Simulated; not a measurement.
# SLa, a composed functional: a self-consistent calculation at fixed positions

Program: an electronic-structure code (development build), plane waves with its own PAW datasets. The cell is a known structure type with other elements put in, then strained and with its atoms displaced. It was generated, and needn't be a real material.

## Input

Lengths are in Å, energies in eV and positions fractional. Keys for the starting density, mixing and convergence are left out.

```yaml
crystal:
  lattice:
    - [-0.011337, 3.102331, 2.959125]
    - [3.088259, 0.044039, 2.903749]
    - [3.021496, 2.980192, 0.110801]
  atoms:
    - { symbol: S, position: [0.499259, 0.487584, 0.527769] }
    - { symbol: La, position: [0.961143, 0.047393, 0.98324] }
kpoints:
  mp_grid: { grid: [5, 5, 5], shift: [0.5, 0.5, 0.5] }
magnetization:
  spin_polarized: false
scf:
  occupations: { method: fermi_dirac }
  lower_state_search: "off"
hamiltonian:
  pseudopotentials: { kind: paw }
  xc: { exchange: r2scan, correlation: pbe }
basis:
  ecutwfc: 500
```

## Result

- Free energy: -7174.6533 eV per cell, -3587.3266 eV per atom (its zero depends on the PAW datasets)
- Energy extrapolated to zero smearing: -7174.6323 eV per cell
- Valence electrons: 17
- k-points at the start of the run: 63
- Spin: not polarised

Electrons near each atom are the smooth valence density's integral over a sphere (radii in Å: S 1.32, La 1.40). The spheres may overlap, only waves up to 11 Å⁻¹ are summed, and the values aren't ionic charges.

| Atom | Electrons |
|---|---|
| S 1 | 5.47 |
| La 2 | 8.21 |

Long-wave Fourier components of the smooth valence density, as its integral over the cell times exp(-iG·r), in electrons:

| h k l | d, Å | Re | Im |
|---|---|---|---|
| 1 0 0 | 3.515 | 1.50 | 1.22 |
| 1 1 1 | 3.502 | 1.66 | 0.58 |
| 0 1 0 | 3.425 | 1.39 | -1.70 |
| 0 0 1 | 3.327 | 1.55 | 1.05 |
| 0 1 1 | 3.059 | 6.82 | -1.06 |
| 1 0 1 | 3.015 | 6.43 | 0.91 |
| 1 1 0 | 2.872 | 6.09 | 0.01 |
| 1 -1 0 | 2.176 | 2.76 | 0.87 |
| 2 1 1 | 2.141 | 2.75 | 0.42 |
| 1 1 2 | 2.119 | 2.69 | -0.01 |
| 1 2 1 | 2.115 | 2.68 | -0.42 |
| 1 0 -1 | 2.074 | 2.49 | 0.39 |
| 0 1 -1 | 2.023 | 2.11 | -0.35 |
| 2 0 1 | 1.852 | 0.42 | 0.64 |

This state isn't known to be the ground state.
